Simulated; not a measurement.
# Tm4Co4Te7Se, PBE: a self-consistent calculation at fixed positions

Program: an electronic-structure code (development build), plane waves with its own PAW datasets. The cell is a crystal's, with a point defect. It was generated, and needn't be a real material.

## Input

Lengths are in Å, energies in eV and positions fractional. Keys for the starting density, mixing and convergence are left out.

```yaml
crystal:
  lattice:
    - [8.046783, 0.024886, 0.010274]
    - [4.000488, -7.357895, -0.026987]
    - [-0.008173, -0.027768, -6.448182]
  atoms:
    - { symbol: Tm, position: [0.789481, 0.998123, 0.996] }
    - { symbol: Tm, position: [0.708732, 0.999357, 0.500474] }
    - { symbol: Tm, position: [0.194958, 0.006328, 0.004366] }
    - { symbol: Tm, position: [0.291606, 0.011983, 0.498843] }
    - { symbol: Co, position: [0.437349, 0.108345, 0.851072] }
    - { symbol: Co, position: [0.056958, 0.875419, 0.350437] }
    - { symbol: Co, position: [0.550049, 0.887165, 0.15333] }
    - { symbol: Co, position: [0.946421, 0.114854, 0.655343] }
    - { symbol: Te, position: [0.588473, 0.326627, 0.756011] }
    - { symbol: Te, position: [0.908866, 0.673469, 0.245673] }
    - { symbol: Te, position: [0.412196, 0.681365, 0.249916] }
    - { symbol: Te, position: [0.095973, 0.327262, 0.745966] }
    - { symbol: Te, position: [0.103924, 0.777291, 0.743062] }
    - { symbol: Te, position: [0.382663, 0.229464, 0.24608] }
    - { symbol: Se, position: [0.88829, 0.226688, 0.259386] }
    - { symbol: Te, position: [0.611386, 0.77556, 0.756494] }
kpoints:
  mp_grid: { grid: [3, 3, 3], shift: [0.5, 0.5, 0.0] }
magnetization:
  spin_polarized: false
scf:
  occupations: { method: fermi_dirac }
  lower_state_search: "off"
hamiltonian:
  pseudopotentials: { kind: paw }
  xc: pbe
basis:
  ecutwfc: 420
```

## Result

- Free energy: -126485.7312 eV per cell, -7905.3582 eV per atom (its zero depends on the PAW datasets)
- Energy extrapolated to zero smearing: -126484.8558 eV per cell
- Valence electrons: 288
- k-points at the start of the run: 14
- Spin: not polarised

Electrons near each atom are the smooth valence density's integral over a sphere (radii in Å: Tm 1.40, Co 1.39, Te 1.40, Se 1.40). The spheres may overlap, only waves up to 11 Å⁻¹ are summed, and the values aren't ionic charges.

| Atom | Electrons |
|---|---|
| Tm 1 | 21.15 |
| Tm 2 | 21.16 |
| Tm 3 | 21.14 |
| Tm 4 | 21.18 |
| Co 5 | 16.93 |
| Co 6 | 16.78 |
| Co 7 | 16.91 |
| Co 8 | 16.80 |
| Te 9 | 14.14 |
| Te 10 | 14.16 |
| Te 11 | 14.17 |
| Te 12 | 14.18 |
| Te 13 | 14.23 |
| Te 14 | 14.22 |
| Se 15 | 14.95 |
| Te 16 | 14.22 |

Long-wave Fourier components of the smooth valence density, as its integral over the cell times exp(-iG·r), in electrons:

| h k l | d, Å | Re | Im |
|---|---|---|---|
| 0 1 0 | 7.370 | 116 | -1.29 |
| 1 0 0 | 7.081 | 2.14 | -0.73 |
| 1 1 0 | 7.045 | -2.91 | -0.55 |
| 0 0 1 | 6.448 | 0.21 | -0.63 |
| 0 1 1 | 4.874 | 27.2 | 1.39 |
| 0 1 -1 | 4.832 | -26.1 | 0.10 |
| 1 0 -1 | 4.783 | -12.7 | 0.53 |
| 1 1 1 | 4.761 | -13.7 | -1.15 |
| 1 0 1 | 4.753 | -13.8 | 0.81 |
| 1 1 -1 | 4.752 | -9.53 | -0.33 |
| 1 -1 0 | 4.205 | 3.03 | 0.32 |
| 1 2 0 | 4.182 | -5.27 | -0.50 |
| 2 1 0 | 4.023 | -3.53 | 4.29 |
| 0 2 0 | 3.685 | 7.75 | -1.59 |

This state isn't known to be the ground state.
